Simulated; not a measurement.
# LiBr, r2SCAN: a self-consistent calculation at fixed positions

Program: an electronic-structure code (development build), plane waves with its own PAW datasets. The cell matches entry 1011363 of the Crystallography Open Database, at 0.968 times its volume per atom.

## Input

Lengths are in Å, energies in eV and positions fractional. Keys for the starting density, mixing and convergence are left out.

```yaml
crystal:
  lattice:
    - [0.0, 2.71531115, 2.71531115]
    - [2.71531115, 0.0, 2.71531115]
    - [2.71531115, 2.71531115, 0.0]
  atoms:
    - { symbol: Li, position: [0.0, 0.0, 0.0] }
    - { symbol: Br, position: [0.5, 0.5, 0.5] }
kpoints:
  mp_grid: { grid: [6, 6, 6], shift: [0.0, 0.0, 0.0] }
magnetization:
  spin_polarized: false
scf:
  occupations: { method: fermi_dirac }
  lower_state_search: "off"
hamiltonian:
  pseudopotentials: { kind: paw }
  xc: r2scan
basis:
  ecutwfc: 500
```

## Result

- Free energy: -3001.4608 eV per cell, -1500.7304 eV per atom (its zero depends on the PAW datasets)
- Energy extrapolated to zero smearing: -3001.4608 eV per cell
- Valence electrons: 10
- k-points at the start of the run: 16
- Spin: not polarised

Electrons near each atom are the smooth valence density's integral over a sphere (radii in Å: Li 1.40, Br 1.40). The spheres may overlap, only waves up to 11 Å⁻¹ are summed, and the values aren't ionic charges.

| Atom | Electrons |
|---|---|
| Li 1 | 2.56 |
| Br 2 | 6.19 |

Long-wave Fourier components of the smooth valence density, as its integral over the cell times exp(-iG·r), in electrons:

| h k l | d, Å | Re | Im |
|---|---|---|---|
| 0 0 1 | 3.135 | -1.30 | 0.00 |
| 0 1 0 | 3.135 | -1.30 | 0.00 |
| 1 0 0 | 3.135 | -1.30 | 0.00 |
| 1 1 1 | 3.135 | -1.30 | 0.00 |
| 0 1 1 | 2.715 | 4.06 | 0.00 |
| 1 0 1 | 2.715 | 4.06 | 0.00 |
| 1 1 0 | 2.715 | 4.06 | 0.00 |
| 0 1 -1 | 1.920 | 2.03 | 0.00 |
| 1 0 -1 | 1.920 | 2.03 | 0.00 |
| 1 1 2 | 1.920 | 2.03 | 0.00 |
| 1 2 1 | 1.920 | 2.03 | 0.00 |
| 1 -1 0 | 1.920 | 2.03 | 0.00 |
| 2 1 1 | 1.920 | 2.03 | 0.00 |
| 0 1 2 | 1.637 | 1.29 | 0.00 |

This state isn't known to be the ground state.
